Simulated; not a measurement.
# Rh3NbRu2Sb2S2, a composed functional: a self-consistent calculation at fixed positions

Program: an electronic-structure code (development build), plane waves with its own PAW datasets. The cell is a stack of two films. It was generated, and needn't be a real material.

## Input

Lengths are in Å, energies in eV and positions fractional. Keys for the starting density, mixing and convergence are left out.

```yaml
crystal:
  lattice:
    - [5.046663, 0.098885, -0.052633]
    - [-0.071486, -3.738374, 0.052453]
    - [-0.089714, -0.123674, 8.815349]
  atoms:
    - { symbol: Rh, position: [0.200041, 0.034738, 0.077024] }
    - { symbol: Rh, position: [0.459172, 0.45907, 0.248429] }
    - { symbol: Rh, position: [0.647653, 0.969912, 0.077498] }
    - { symbol: Nb, position: [0.972795, 0.529994, 0.252226] }
    - { symbol: Ru, position: [0.730116, 0.066731, 0.826347] }
    - { symbol: Ru, position: [0.207581, 0.586431, 0.511695] }
    - { symbol: Sb, position: [0.489985, 0.062965, 0.427533] }
    - { symbol: Sb, position: [0.4276, 0.56061, 0.745731] }
    - { symbol: S, position: [0.889707, 0.043475, 0.598129] }
    - { symbol: S, position: [0.980101, 0.566734, 0.907462] }
kpoints:
  mp_grid: { grid: [4, 5, 2], shift: [0.5, 0.0, 0.5] }
magnetization:
  spin_polarized: false
scf:
  occupations: { method: gaussian, width: 0.014 }
  lower_state_search: "off"
hamiltonian:
  pseudopotentials: { kind: paw }
  xc: { exchange: { rpw86: 0.71, rpbe: 0.29 }, correlation: lyp }
basis:
  ecutwfc: 420
```

## Result

- Free energy: -50556.8920 eV per cell, -5055.6892 eV per atom (its zero depends on the PAW datasets)
- Energy extrapolated to zero smearing: -50556.8919 eV per cell
- Valence electrons: 138
- k-points at the start of the run: 20
- Spin: not polarised

Electrons near each atom are the smooth valence density's integral over a sphere (radii in Å: Rh 1.40, Nb 1.40, Ru 1.40, Sb 1.40, S 1.32). The spheres may overlap, only waves up to 11 Å⁻¹ are summed, and the values aren't ionic charges.

| Atom | Electrons |
|---|---|
| Rh 1 | 16.56 |
| Rh 2 | 17.10 |
| Rh 3 | 16.73 |
| Nb 4 | 11.46 |
| Ru 5 | 15.91 |
| Ru 6 | 15.78 |
| Sb 7 | 13.91 |
| Sb 8 | 13.54 |
| S 9 | 5.64 |
| S 10 | 5.59 |

Long-wave Fourier components of the smooth valence density, as its integral over the cell times exp(-iG·r), in electrons:

| h k l | d, Å | Re | Im |
|---|---|---|---|
| 0 0 1 | 8.811 | 7.52 | -14.5 |
| 1 0 0 | 5.043 | -21.3 | -6.48 |
| 1 0 -1 | 4.415 | 13.6 | 11.6 |
| 0 0 2 | 4.406 | -3.86 | -5.80 |
| 1 0 1 | 4.340 | -6.47 | 18.4 |
| 0 1 0 | 3.735 | 4.90 | -0.35 |
| 0 1 1 | 3.473 | 17.9 | 0.54 |
| 0 1 -1 | 3.405 | 25.2 | -6.31 |
| 1 0 -2 | 3.351 | 20.1 | -6.01 |
| 1 0 2 | 3.286 | 0.41 | -15.7 |
| 1 -1 0 | 3.058 | -9.98 | 16.7 |
| 1 1 0 | 2.948 | 1.56 | 25.6 |
| 0 0 3 | 2.937 | -17.4 | -15.3 |
| 1 -1 -1 | 2.920 | 27.7 | -1.27 |

This state isn't known to be the ground state.
